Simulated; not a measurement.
# RuKO2, a composed functional: a self-consistent calculation at fixed positions

Program: an electronic-structure code (development build), plane waves with its own PAW datasets. The cell is a known structure type with other elements put in, then strained and with its atoms displaced. It was generated, and needn't be a real material.

## Input

Lengths are in Å, energies in eV and positions fractional. Keys for the starting density, mixing and convergence are left out.

```yaml
crystal:
  lattice:
    - [1.722499, 2.925826, 0.084322]
    - [-1.7122, 2.919879, 0.009411]
    - [0.133008, -1.849998, 6.082422]
  atoms:
    - { symbol: Ru, position: [0.515623, 0.5629, 0.511036], spin: 2.0 }
    - { symbol: K, position: [0.919823, 0.981456, 0.957264] }
    - { symbol: O, position: [0.094441, 0.293663, 0.722267] }
    - { symbol: O, position: [0.695392, 0.799299, 0.268868] }
kpoints:
  mp_grid: { grid: [6, 6, 3], shift: [0, 0, 0] }
magnetization:
  spin_polarized: true
scf:
  occupations: { method: fermi_dirac, width: 0.0385 }
hamiltonian:
  pseudopotentials: { kind: paw }
  xc:
    exchange: hjs_pbesol
    correlation: pbesol
    exx: { coeff: 0.153, omega: 0.282 }
basis:
  ecutwfc: 420
```

## Result

- Free energy: -8468.2406 eV per cell, -2117.0601 eV per atom (its zero depends on the PAW datasets)
- Energy extrapolated to zero smearing: -8468.2406 eV per cell
- Valence electrons: 37
- k-points at the start of the run: 56
- Spin: collinear
- Total spin moment of the cell: about 1.0 μB

Electrons near each atom are the smooth valence density's integral over a sphere (radii in Å: Ru 1.40, K 1.40, O 0.95). The spheres may overlap, only waves up to 11 Å⁻¹ are summed, and the values aren't ionic charges. The spin moments are the program's own, from other spheres that don't overlap.

| Atom | Electrons | Spin moment, μB |
|---|---|---|
| Ru 1 | 14.57 | 0.65 |
| K 2 | 8.04 | 0.00 |
| O 3 | 5.57 | 0.08 |
| O 4 | 5.44 | 0.04 |

Long-wave Fourier components of the smooth valence density, as its integral over the cell times exp(-iG·r), in electrons:

| h k l | d, Å | Re | Im |
|---|---|---|---|
| 0 0 1 | 6.107 | -8.16 | 2.88 |
| 0 0 2 | 3.053 | 5.29 | 0.78 |
| 1 0 0 | 2.950 | -2.75 | 5.05 |
| 0 1 0 | 2.909 | -3.45 | 4.05 |
| 1 1 -1 | 2.871 | -5.28 | 4.93 |
| 0 1 -1 | 2.831 | 5.28 | -0.97 |
| 1 1 0 | 2.810 | 4.22 | -4.42 |
| 1 0 -1 | 2.775 | 6.77 | -4.11 |
| 1 0 1 | 2.551 | 16.5 | 6.09 |
| 0 1 1 | 2.460 | 17.8 | -3.84 |
| 1 1 -2 | 2.428 | 18.3 | 0.00 |
| 0 1 -2 | 2.326 | -1.87 | -0.30 |
| 1 1 1 | 2.321 | -0.67 | 8.04 |
| 1 0 -2 | 2.245 | -3.50 | -0.44 |

This state isn't known to be the ground state.
